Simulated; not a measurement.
# Dy2Br2O4H4, r2SCAN: a self-consistent calculation at fixed positions

Program: an electronic-structure code (development build), plane waves with its own PAW datasets. The cell is a known structure type with other elements put in, at an estimated volume. It was generated, and needn't be a real material.

## Input

Lengths are in Å, energies in eV and positions fractional. Keys for the starting density, mixing and convergence are left out.

```yaml
crystal:
  lattice:
    - [6.347017, 0.0, 0.0]
    - [0.0, 3.826533, 0.0]
    - [-2.38115, 0.0, 6.444689]
  atoms:
    - { symbol: Dy, position: [0.29844, 0.25, 0.1233] }
    - { symbol: Dy, position: [0.70156, 0.75, 0.8767] }
    - { symbol: Br, position: [0.2416, 0.75, 0.4347] }
    - { symbol: Br, position: [0.7584, 0.25, 0.5653] }
    - { symbol: O, position: [0.1009, 0.75, 0.9135] }
    - { symbol: O, position: [0.8991, 0.25, 0.0865] }
    - { symbol: H, position: [0.1189, 0.75, 0.773] }
    - { symbol: H, position: [0.8811, 0.25, 0.227] }
    - { symbol: O, position: [0.5619, 0.75, 0.1646] }
    - { symbol: O, position: [0.4381, 0.25, 0.8354] }
    - { symbol: H, position: [0.687, 0.75, 0.3042] }
    - { symbol: H, position: [0.313, 0.25, 0.6958] }
kpoints:
  mp_grid: { grid: [3, 5, 3], shift: [0.5, 0.5, 0.5] }
magnetization:
  spin_polarized: false
scf:
  occupations: { method: fermi_dirac }
  lower_state_search: standard
hamiltonian:
  pseudopotentials: { kind: paw }
  xc: r2scan
basis:
  ecutwfc: 500
```

## Result

- Free energy: -29164.6782 eV per cell, -2430.3899 eV per atom (its zero depends on the PAW datasets)
- Energy extrapolated to zero smearing: -29164.4146 eV per cell
- Valence electrons: 82
- k-points at the start of the run: 15
- Spin: not polarised

Electrons near each atom are the smooth valence density's integral over a sphere (radii in Å: Dy 1.40, Br 1.40, O 0.95, H 0.66). The spheres may overlap, only waves up to 11 Å⁻¹ are summed, and the values aren't ionic charges.

| Atom | Electrons |
|---|---|
| Dy 1 | 17.59 |
| Dy 2 | 17.59 |
| Br 3 | 6.16 |
| Br 4 | 6.16 |
| O 5 | 5.83 |
| O 6 | 5.83 |
| H 7 | 0.95 |
| H 8 | 0.95 |
| O 9 | 5.82 |
| O 10 | 5.82 |
| H 11 | 0.95 |
| H 12 | 0.95 |

Long-wave Fourier components of the smooth valence density, as its integral over the cell times exp(-iG·r), in electrons:

| h k l | d, Å | Re | Im |
|---|---|---|---|
| 0 0 1 | 6.445 | 29.6 | 0.00 |
| 1 0 0 | 5.954 | -10.5 | 0.00 |
| 1 0 -1 | 5.405 | 12.3 | 0.00 |
| 1 0 1 | 3.770 | -18.2 | 0.00 |
| 1 0 -2 | 3.364 | 20.2 | 0.00 |
| 0 1 1 | 3.290 | -12.6 | 0.00 |
| 0 1 -1 | 3.290 | 12.6 | 0.00 |
| 0 0 2 | 3.222 | 3.05 | 0.00 |
| 1 1 0 | 3.219 | -16.7 | 0.00 |
| 1 -1 0 | 3.219 | 16.7 | 0.00 |
| 2 0 -1 | 3.150 | -12.8 | 0.00 |
| 1 1 -1 | 3.123 | -12.9 | 0.00 |
| 1 -1 -1 | 3.123 | 12.9 | 0.00 |
| 2 0 0 | 2.977 | -17.5 | 0.00 |

This state isn't known to be the ground state.
